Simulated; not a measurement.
# La2Au4Sn4, PBEsol: a self-consistent calculation at fixed positions

Program: an electronic-structure code (development build), plane waves with its own PAW datasets. The cell is a known structure type with other elements put in, at an estimated volume, with no exact symmetry. It was generated, and needn't be a real material.

## Input

Lengths are in Å, energies in eV and positions fractional. Keys for the starting density, mixing and convergence are left out.

```yaml
crystal:
  lattice:
    - [4.73256147, 0.02079084, 0.00934081]
    - [0.02079084, 4.87288116, -0.00751096]
    - [0.02184944, -0.01757014, 11.43857029]
  atoms:
    - { symbol: La, position: [0.28961, 0.276739, 0.724498] }
    - { symbol: La, position: [0.785956, 0.726972, 0.241608] }
    - { symbol: Au, position: [0.217921, 0.272724, 0.127483] }
    - { symbol: Au, position: [0.70929, 0.752646, 0.887707] }
    - { symbol: Au, position: [0.72977, 0.190214, 0.50646] }
    - { symbol: Au, position: [0.234435, 0.755369, 0.517388] }
    - { symbol: Sn, position: [0.272101, 0.238948, 0.389407] }
    - { symbol: Sn, position: [0.706405, 0.768242, 0.6264] }
    - { symbol: Sn, position: [0.794397, 0.267518, 0.002901] }
    - { symbol: Sn, position: [0.223986, 0.706692, 0.983891] }
kpoints:
  mp_grid: { grid: [4, 4, 2], shift: [0.0, 0.0, 0.5] }
magnetization:
  spin_polarized: false
scf:
  occupations: { method: cold, width: 0.0258 }
  lower_state_search: "off"
hamiltonian:
  pseudopotentials: { kind: paw }
  xc: pbesol
basis:
  ecutwfc: 420
```

## Result

- Free energy: -88154.1553 eV per cell, -8815.4155 eV per atom (its zero depends on the PAW datasets)
- Energy extrapolated to zero smearing: -88154.1550 eV per cell
- Valence electrons: 154
- k-points at the start of the run: 16
- Spin: not polarised

Electrons near each atom are the smooth valence density's integral over a sphere (radii in Å: La 1.40, Au 1.40, Sn 1.40). The spheres may overlap, only waves up to 11 Å⁻¹ are summed, and the values aren't ionic charges.

| Atom | Electrons |
|---|---|
| La 1 | 8.10 |
| La 2 | 8.05 |
| Au 3 | 17.95 |
| Au 4 | 17.96 |
| Au 5 | 17.98 |
| Au 6 | 17.92 |
| Sn 7 | 12.30 |
| Sn 8 | 12.46 |
| Sn 9 | 12.39 |
| Sn 10 | 12.39 |

Long-wave Fourier components of the smooth valence density, as its integral over the cell times exp(-iG·r), in electrons:

| h k l | d, Å | Re | Im |
|---|---|---|---|
| 0 0 1 | 11.438 | -3.88 | 3.44 |
| 0 0 2 | 5.719 | 44.4 | -6.75 |
| 0 1 0 | 4.873 | -0.10 | 0.85 |
| 1 0 0 | 4.732 | -1.13 | -0.83 |
| 0 1 -1 | 4.488 | 11.8 | -0.08 |
| 0 1 1 | 4.478 | -37.1 | 3.86 |
| 1 0 1 | 4.379 | -11.6 | -5.75 |
| 1 0 -1 | 4.367 | 27.0 | 11.4 |
| 0 0 3 | 3.813 | -12.0 | 9.86 |
| 0 1 -2 | 3.715 | 13.4 | -0.48 |
| 0 1 2 | 3.703 | -5.84 | 1.81 |
| 1 0 2 | 3.653 | -5.79 | -3.90 |
| 1 0 -2 | 3.639 | 11.6 | 5.07 |
| 1 1 0 | 3.410 | -11.6 | 5.20 |

This state isn't known to be the ground state.
